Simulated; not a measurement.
# Ir6Hf2, RPBE: a self-consistent calculation at fixed positions

Program: an electronic-structure code (development build), plane waves with its own PAW datasets. The cell is strained, with displaced atoms. It was generated, and needn't be a real material.

## Input

Lengths are in Å, energies in eV and positions fractional. Keys for the starting density, mixing and convergence are left out.

```yaml
crystal:
  lattice:
    - [3.910179, -0.005859, -3.945421]
    - [-0.025044, 3.899487, -0.019185]
    - [3.907639, -0.044229, 3.942881]
  atoms:
    - { symbol: Ir, position: [0.250025, 0.512625, 0.755994] }
    - { symbol: Ir, position: [0.738269, 0.486339, 0.223542] }
    - { symbol: Ir, position: [0.995767, 0.977928, 0.518241] }
    - { symbol: Ir, position: [0.527532, 0.986895, 0.96808] }
    - { symbol: Ir, position: [0.255452, 0.538896, 0.258412] }
    - { symbol: Ir, position: [0.71663, 0.4773, 0.735913] }
    - { symbol: Hf, position: [0.987236, 0.978357, 0.016069] }
    - { symbol: Hf, position: [0.498655, 0.963668, 0.485099] }
kpoints:
  mp_grid: { grid: [3, 5, 3], shift: [0.0, 0.5, 0.0] }
magnetization:
  spin_polarized: false
scf:
  occupations: { method: fermi_dirac }
  lower_state_search: "off"
hamiltonian:
  pseudopotentials: { kind: paw }
  xc: rpbe
basis:
  ecutwfc: 420
```

## Result

- Free energy: -103164.2518 eV per cell, -12895.5315 eV per atom (its zero depends on the PAW datasets)
- Energy extrapolated to zero smearing: -103164.1513 eV per cell
- Valence electrons: 154
- k-points at the start of the run: 23
- Spin: not polarised

Electrons near each atom are the smooth valence density's integral over a sphere (radii in Å: Ir 1.40, Hf 1.40). The spheres may overlap, only waves up to 11 Å⁻¹ are summed, and the values aren't ionic charges.

| Atom | Electrons |
|---|---|
| Ir 1 | 16.23 |
| Ir 2 | 16.29 |
| Ir 3 | 16.16 |
| Ir 4 | 16.39 |
| Ir 5 | 16.26 |
| Ir 6 | 16.36 |
| Hf 7 | 24.44 |
| Hf 8 | 24.58 |

Long-wave Fourier components of the smooth valence density, as its integral over the cell times exp(-iG·r), in electrons:

| h k l | d, Å | Re | Im |
|---|---|---|---|
| 1 0 0 | 5.555 | -4.41 | 4.14 |
| 0 0 1 | 5.551 | 0.65 | 0.24 |
| 1 0 -1 | 3.944 | 16.4 | 7.12 |
| 1 0 1 | 3.909 | 16.0 | 2.30 |
| 0 1 0 | 3.899 | 15.5 | 11.2 |
| 0 1 -1 | 3.215 | -3.11 | -1.92 |
| 1 -1 0 | 3.195 | -1.84 | 4.24 |
| 1 1 0 | 3.188 | 9.07 | 2.71 |
| 0 1 1 | 3.167 | 2.16 | -2.81 |
| 1 1 -1 | 2.787 | 15.0 | 6.92 |
| 1 -1 1 | 2.778 | 14.5 | -1.03 |
| 2 0 0 | 2.777 | 14.8 | -4.16 |
| 0 0 2 | 2.775 | 13.8 | -1.71 |
| 1 -1 -1 | 2.759 | 14.8 | -3.09 |

This state isn't known to be the ground state.
